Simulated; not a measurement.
# Ag4In2La2Sn3Ti3Pt3, PBE: a self-consistent calculation at fixed positions

Program: an electronic-structure code (development build), plane waves with its own PAW datasets. The cell is a stack of two films. It was generated, and needn't be a real material.

## Input

Lengths are in Å, energies in eV and positions fractional. Keys for the starting density, mixing and convergence are left out.

```yaml
crystal:
  lattice:
    - [4.903864, 0.019382, -0.055381]
    - [2.468717, 4.206475, 0.031336]
    - [-0.228571, 0.281305, 19.235218]
  atoms:
    - { symbol: Ag, position: [0.321702, 0.034433, 0.207998] }
    - { symbol: Ag, position: [0.676617, 0.384702, 0.459566] }
    - { symbol: Ag, position: [0.675306, 0.377355, 0.090001] }
    - { symbol: Ag, position: [0.996592, 0.708557, 0.338763] }
    - { symbol: In, position: [0.007295, 0.714859, 0.153056] }
    - { symbol: In, position: [0.338521, 0.026979, 0.402164] }
    - { symbol: La, position: [0.339839, 0.042046, 0.031651] }
    - { symbol: La, position: [0.650996, 0.385821, 0.271574] }
    - { symbol: Sn, position: [0.888597, 0.806964, 0.615461] }
    - { symbol: Sn, position: [0.237753, 0.155088, 0.777921] }
    - { symbol: Sn, position: [0.556133, 0.499585, 0.93123] }
    - { symbol: Ti, position: [0.233071, 0.173635, 0.539443] }
    - { symbol: Ti, position: [0.550689, 0.494312, 0.698584] }
    - { symbol: Ti, position: [0.887313, 0.851775, 0.85726] }
    - { symbol: Pt, position: [0.555568, 0.507752, 0.581579] }
    - { symbol: Pt, position: [0.882919, 0.833058, 0.732881] }
    - { symbol: Pt, position: [0.21398, 0.171163, 0.894327] }
kpoints:
  mp_grid: { grid: [4, 4, 1], shift: [0.5, 0.0, 0.0] }
magnetization:
  spin_polarized: false
scf:
  occupations: { method: fermi_dirac }
  lower_state_search: "off"
hamiltonian:
  pseudopotentials: { kind: paw }
  xc: pbe
basis:
  ecutwfc: 420
```

## Result

- Free energy: -117201.4311 eV per cell, -6894.2018 eV per atom (its zero depends on the PAW datasets)
- Energy extrapolated to zero smearing: -117201.2715 eV per cell
- Valence electrons: 256
- k-points at the start of the run: 8
- Spin: not polarised

Electrons near each atom are the smooth valence density's integral over a sphere (radii in Å: Ag 1.40, In 1.40, La 1.40, Sn 1.40, Ti 1.40, Pt 1.40). The spheres may overlap, only waves up to 11 Å⁻¹ are summed, and the values aren't ionic charges.

| Atom | Electrons |
|---|---|
| Ag 1 | 18.10 |
| Ag 2 | 18.15 |
| Ag 3 | 18.11 |
| Ag 4 | 18.04 |
| In 5 | 11.44 |
| In 6 | 11.46 |
| La 7 | 8.32 |
| La 8 | 8.20 |
| Sn 9 | 12.59 |
| Sn 10 | 12.58 |
| Sn 11 | 12.30 |
| Ti 12 | 10.61 |
| Ti 13 | 10.96 |
| Ti 14 | 10.80 |
| Pt 15 | 17.21 |
| Pt 16 | 17.34 |
| Pt 17 | 17.34 |

Long-wave Fourier components of the smooth valence density, as its integral over the cell times exp(-iG·r), in electrons:

| h k l | d, Å | Re | Im |
|---|---|---|---|
| 0 0 1 | 19.226 | -8.10 | 9.68 |
| 0 0 2 | 9.613 | -8.12 | -2.91 |
| 0 0 3 | 6.409 | -13.6 | 2.99 |
| 0 0 4 | 4.806 | -19.6 | 5.25 |
| 1 1 0 | 4.249 | 6.43 | -11.2 |
| 1 0 0 | 4.218 | -8.90 | 5.21 |
| 0 1 0 | 4.195 | -3.36 | -6.61 |
| 1 1 -1 | 4.154 | 1.52 | -4.64 |
| 1 0 -1 | 4.150 | 9.28 | -15.9 |
| 1 1 1 | 4.144 | -16.5 | -8.42 |
| 0 1 1 | 4.124 | 10.2 | -8.05 |
| 1 0 1 | 4.090 | -5.56 | -9.27 |
| 0 1 -1 | 4.074 | 15.1 | -11.8 |
| 1 0 -2 | 3.912 | -49.1 | -5.68 |

This state isn't known to be the ground state.
